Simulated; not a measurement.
# Si2Tl2PrC, PBE: a self-consistent calculation at fixed positions

Program: an electronic-structure code (development build), plane waves with its own PAW datasets. The cell is a known structure type with other elements put in, then strained and with its atoms displaced. It was generated, and needn't be a real material.

## Input

Lengths are in Å, energies in eV and positions fractional. Keys for the starting density, mixing and convergence are left out.

```yaml
crystal:
  lattice:
    - [4.525045, -0.057108, 0.08412]
    - [-0.057108, 4.670058, 0.030408]
    - [0.107983, 0.039034, 5.742971]
  atoms:
    - { symbol: Si, position: [0.508288, 0.502635, 0.267518] }
    - { symbol: Si, position: [0.49233, 0.494383, 0.708405] }
    - { symbol: Tl, position: [0.001016, 0.505017, 0.989111] }
    - { symbol: Tl, position: [0.506555, 0.999596, 0.004797] }
    - { symbol: Pr, position: [0.991567, 0.006617, 0.499311] }
    - { symbol: C, position: [0.993664, 0.99225, 0.001019] }
kpoints:
  mp_grid: { grid: [4, 4, 3], shift: [0.5, 0.5, 0.0] }
magnetization:
  spin_polarized: false
scf:
  occupations: { method: fermi_dirac }
  lower_state_search: "off"
hamiltonian:
  pseudopotentials: { kind: paw }
  xc: pbe
basis:
  ecutwfc: 420
```

## Result

- Free energy: -31340.7023 eV per cell, -5223.4504 eV per atom (its zero depends on the PAW datasets)
- Energy extrapolated to zero smearing: -31340.4730 eV per cell
- Valence electrons: 51
- k-points at the start of the run: 24
- Spin: not polarised

Electrons near each atom are the smooth valence density's integral over a sphere (radii in Å: Si 1.40, Tl 1.40, Pr 1.40, C 1.06). The spheres may overlap, only waves up to 11 Å⁻¹ are summed, and the values aren't ionic charges.

| Atom | Electrons |
|---|---|
| Si 1 | 3.24 |
| Si 2 | 3.21 |
| Tl 3 | 11.54 |
| Tl 4 | 11.55 |
| Pr 5 | 10.32 |
| C 6 | 3.62 |

Long-wave Fourier components of the smooth valence density, as its integral over the cell times exp(-iG·r), in electrons:

| h k l | d, Å | Re | Im |
|---|---|---|---|
| 0 0 1 | 5.740 | 13.8 | 0.27 |
| 0 1 0 | 4.669 | 7.26 | 0.07 |
| 1 0 0 | 4.522 | 7.18 | 0.92 |
| 0 1 1 | 3.647 | -3.48 | -0.08 |
| 1 0 1 | 3.619 | -3.37 | 0.83 |
| 0 1 -1 | 3.597 | -3.55 | 1.52 |
| 1 0 -1 | 3.489 | -3.54 | -0.76 |
| 1 -1 0 | 3.290 | -3.48 | 0.69 |
| 1 1 0 | 3.208 | -3.57 | 0.87 |
| 1 -1 1 | 2.876 | -16.5 | -0.72 |
| 0 0 2 | 2.870 | 18.7 | 0.24 |
| 1 1 1 | 2.845 | -16.4 | 0.29 |
| 1 -1 -1 | 2.833 | -16.1 | -0.07 |
| 1 1 -1 | 2.758 | -15.4 | 0.90 |

This state isn't known to be the ground state.
